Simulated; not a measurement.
# AsNa3, r2SCAN: a self-consistent calculation at fixed positions

Program: an electronic-structure code (development build), plane waves with its own PAW datasets. The cell is strained, with displaced atoms. It was generated, and needn't be a real material.

## Input

Lengths are in Å, energies in eV and positions fractional. Keys for the starting density, mixing and convergence are left out.

```yaml
crystal:
  lattice:
    - [0.047898, 3.243572, 3.316616]
    - [3.53336, -0.148444, 3.512958]
    - [3.470206, 3.376759, -0.085289]
  atoms:
    - { symbol: As, position: [0.939742, 0.990166, 0.997843] }
    - { symbol: Na, position: [0.51859, 0.436761, 0.509063] }
    - { symbol: Na, position: [0.283738, 0.226774, 0.26761] }
    - { symbol: Na, position: [0.699345, 0.717275, 0.801817] }
kpoints:
  mp_grid: { grid: [5, 4, 5], shift: [0.0, 0.5, 0.5] }
magnetization:
  spin_polarized: false
scf:
  occupations: { method: fermi_dirac, width: 0.0554 }
  lower_state_search: "off"
hamiltonian:
  pseudopotentials: { kind: paw }
  xc: r2scan
basis:
  ecutwfc: 500
```

## Result

- Free energy: -9331.9622 eV per cell, -2332.9906 eV per atom (its zero depends on the PAW datasets)
- Energy extrapolated to zero smearing: -9331.9622 eV per cell
- Valence electrons: 42
- k-points at the start of the run: 50
- Spin: not polarised

Electrons near each atom are the smooth valence density's integral over a sphere (radii in Å: As 1.40, Na 1.40). The spheres may overlap, only waves up to 11 Å⁻¹ are summed, and the values aren't ionic charges.

| Atom | Electrons |
|---|---|
| As 1 | 14.11 |
| Na 2 | 8.27 |
| Na 3 | 8.45 |
| Na 4 | 8.39 |

Long-wave Fourier components of the smooth valence density, as the integral over the cell of the density times exp(-iG·r), in electrons:

| h k l | d, Å | Re | Im |
|---|---|---|---|
| 0 1 0 | 4.127 | 4.96 | -2.19 |
| 0 0 1 | 4.030 | 6.29 | 0.25 |
| 1 1 1 | 3.893 | 6.28 | 3.63 |
| 1 0 0 | 3.823 | -0.06 | 5.01 |
| 0 1 1 | 3.477 | 3.68 | 3.76 |
| 1 1 0 | 3.447 | 3.65 | 3.60 |
| 1 0 1 | 3.376 | 3.34 | 5.22 |
| 0 1 -1 | 2.518 | 25.5 | 7.78 |
| 1 2 1 | 2.488 | 24.2 | 10.0 |
| 1 -1 0 | 2.425 | 24.9 | -1.75 |
| 1 1 2 | 2.419 | 25.2 | 2.34 |
| 1 0 -1 | 2.410 | 24.6 | 5.66 |
| 2 1 1 | 2.319 | 21.8 | 7.30 |
| 1 2 0 | 2.145 | 5.54 | 1.52 |

This state isn't known to be the ground state.
